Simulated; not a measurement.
# GeS4SrLi2, PBE: a self-consistent calculation at fixed positions

Program: an electronic-structure code (development build), plane waves with its own PAW datasets. The cell is strained, with displaced atoms. It was generated, and needn't be a real material.

## Input

Lengths are in Å, energies in eV and positions fractional. Keys for the starting density, mixing and convergence are left out.

```yaml
crystal:
  lattice:
    - [-3.312361, 3.312294, 3.952861]
    - [3.300453, -3.287518, 3.9219]
    - [3.267525, 3.242683, -3.93195]
  atoms:
    - { symbol: Ge, position: [0.475949, 0.517449, 0.989117] }
    - { symbol: S, position: [0.141913, 0.502796, 0.991585] }
    - { symbol: S, position: [0.433691, 0.44601, 0.614784] }
    - { symbol: S, position: [0.556468, 0.175797, 0.016375] }
    - { symbol: S, position: [0.845104, 0.841637, 0.394228] }
    - { symbol: Sr, position: [0.969865, 0.001175, 0.968315] }
    - { symbol: Li, position: [0.760735, 0.261962, 0.464227] }
    - { symbol: Li, position: [0.214007, 0.740039, 0.451049] }
kpoints:
  mp_grid: { grid: [4, 4, 4], shift: [0.0, 0.5, 0.0] }
magnetization:
  spin_polarized: false
scf:
  occupations: { method: fermi_dirac }
  lower_state_search: "off"
hamiltonian:
  pseudopotentials: { kind: paw }
  xc: pbe
basis:
  ecutwfc: 420
```

## Result

- Free energy: -11865.6601 eV per cell, -1483.2075 eV per atom (its zero depends on the PAW datasets)
- Energy extrapolated to zero smearing: -11865.6601 eV per cell
- Valence electrons: 54
- k-points at the start of the run: 32
- Spin: not polarised

Electrons near each atom are the smooth valence density's integral over a sphere (radii in Å: Ge 1.40, S 1.32, Sr 1.40, Li 1.40). The spheres may overlap, only waves up to 11 Å⁻¹ are summed, and the values aren't ionic charges.

| Atom | Electrons |
|---|---|
| Ge 1 | 13.88 |
| S 2 | 5.59 |
| S 3 | 5.57 |
| S 4 | 5.42 |
| S 5 | 5.45 |
| Sr 6 | 7.98 |
| Li 7 | 2.83 |
| Li 8 | 2.79 |

Long-wave Fourier components of the smooth valence density, as its integral over the cell times exp(-iG·r), in electrons:

| h k l | d, Å | Re | Im |
|---|---|---|---|
| 1 0 0 | 5.053 | -7.10 | -0.38 |
| 1 0 -1 | 5.051 | -9.44 | -0.73 |
| 0 1 0 | 5.036 | -9.31 | -0.51 |
| 0 1 -1 | 5.022 | -8.74 | -0.48 |
| 1 -1 0 | 4.671 | 16.0 | 4.55 |
| 0 0 1 | 4.608 | 15.7 | 0.89 |
| 1 1 -1 | 3.937 | 8.38 | -0.20 |
| 1 -1 -1 | 3.284 | 10.3 | 1.04 |
| 1 -1 1 | 3.277 | 8.20 | 6.95 |
| 2 0 -1 | 3.020 | 18.2 | -6.85 |
| 0 2 -1 | 3.001 | 17.5 | -12.5 |
| 1 1 0 | 2.997 | 16.7 | 10.7 |
| 1 1 -2 | 2.990 | 15.5 | 5.04 |
| 2 -1 -1 | 2.769 | -2.61 | 2.56 |

This state isn't known to be the ground state.
